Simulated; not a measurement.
# Gd2Mo2C3, a composed functional: a self-consistent calculation at fixed positions

Program: an electronic-structure code (development build), plane waves with its own PAW datasets. The cell matches entry 8102897 of the Crystallography Open Database, at 1.039 times its volume per atom.

## Input

Lengths are in Å, energies in eV and positions fractional. Keys for the starting density, mixing and convergence are left out.

```yaml
crystal:
  lattice:
    - [6.01179437, 1.70047174, 0.0]
    - [6.01179437, -1.70047174, 0.0]
    - [2.28829051, 0.0, -5.36222683]
  atoms:
    - { symbol: Gd, position: [0.39147, 0.39147, 0.81937] }
    - { symbol: Gd, position: [0.60853, 0.60853, 0.18063] }
    - { symbol: Mo, position: [0.15766, 0.15766, 0.6741] }
    - { symbol: Mo, position: [0.84234, 0.84234, 0.3259] }
    - { symbol: C, position: [0.2512, 0.2512, 0.268] }
    - { symbol: C, position: [0.7488, 0.7488, 0.732] }
    - { symbol: C, position: [0.0, 0.0, 0.0] }
kpoints:
  mp_grid: { grid: [6, 6, 4], shift: [0.0, 0.0, 0.5] }
magnetization:
  spin_polarized: false
scf:
  occupations: { method: fermi_dirac }
  lower_state_search: "off"
hamiltonian:
  pseudopotentials: { kind: paw }
  xc: { exchange: pbe, correlation: lyp }
basis:
  ecutwfc: 420
```

## Result

- Free energy: -29297.0258 eV per cell, -4185.2894 eV per atom (its zero depends on the PAW datasets)
- Energy extrapolated to zero smearing: -29296.4643 eV per cell
- Valence electrons: 76
- k-points at the start of the run: 42
- Spin: not polarised

Electrons near each atom are the smooth valence density's integral over a sphere (radii in Å: Gd 1.40, Mo 1.40, C 1.06). The spheres may overlap, only waves up to 11 Å⁻¹ are summed, and the values aren't ionic charges.

| Atom | Electrons |
|---|---|
| Gd 1 | 15.94 |
| Gd 2 | 15.94 |
| Mo 3 | 12.92 |
| Mo 4 | 12.92 |
| C 5 | 3.88 |
| C 6 | 3.88 |
| C 7 | 3.82 |

Long-wave Fourier components of the smooth valence density, as its integral over the cell times exp(-iG·r), in electrons:

| h k l | d, Å | Re | Im |
|---|---|---|---|
| 1 1 0 | 5.529 | -6.57 | 0.00 |
| 0 0 1 | 5.362 | 4.82 | 0.00 |
| 1 1 1 | 4.938 | 3.22 | 0.00 |
| 1 1 -1 | 3.262 | 14.6 | 0.00 |
| 0 1 0 | 3.251 | -5.64 | 0.00 |
| 1 0 0 | 3.251 | -5.64 | 0.00 |
| 2 2 1 | 2.979 | -19.1 | 0.00 |
| 0 1 1 | 2.934 | 10.0 | 0.00 |
| 1 0 1 | 2.934 | 10.0 | 0.00 |
| 1 1 2 | 2.900 | -18.7 | 0.00 |
| 2 2 0 | 2.765 | -20.8 | 0.00 |
| 0 0 2 | 2.681 | -22.0 | 0.00 |
| 0 1 -1 | 2.648 | -24.0 | 0.00 |
| 1 0 -1 | 2.648 | -24.0 | 0.00 |

A later search on this cell and these settings reached a state 2.3 meV per atom lower, so the state above isn't the ground state.
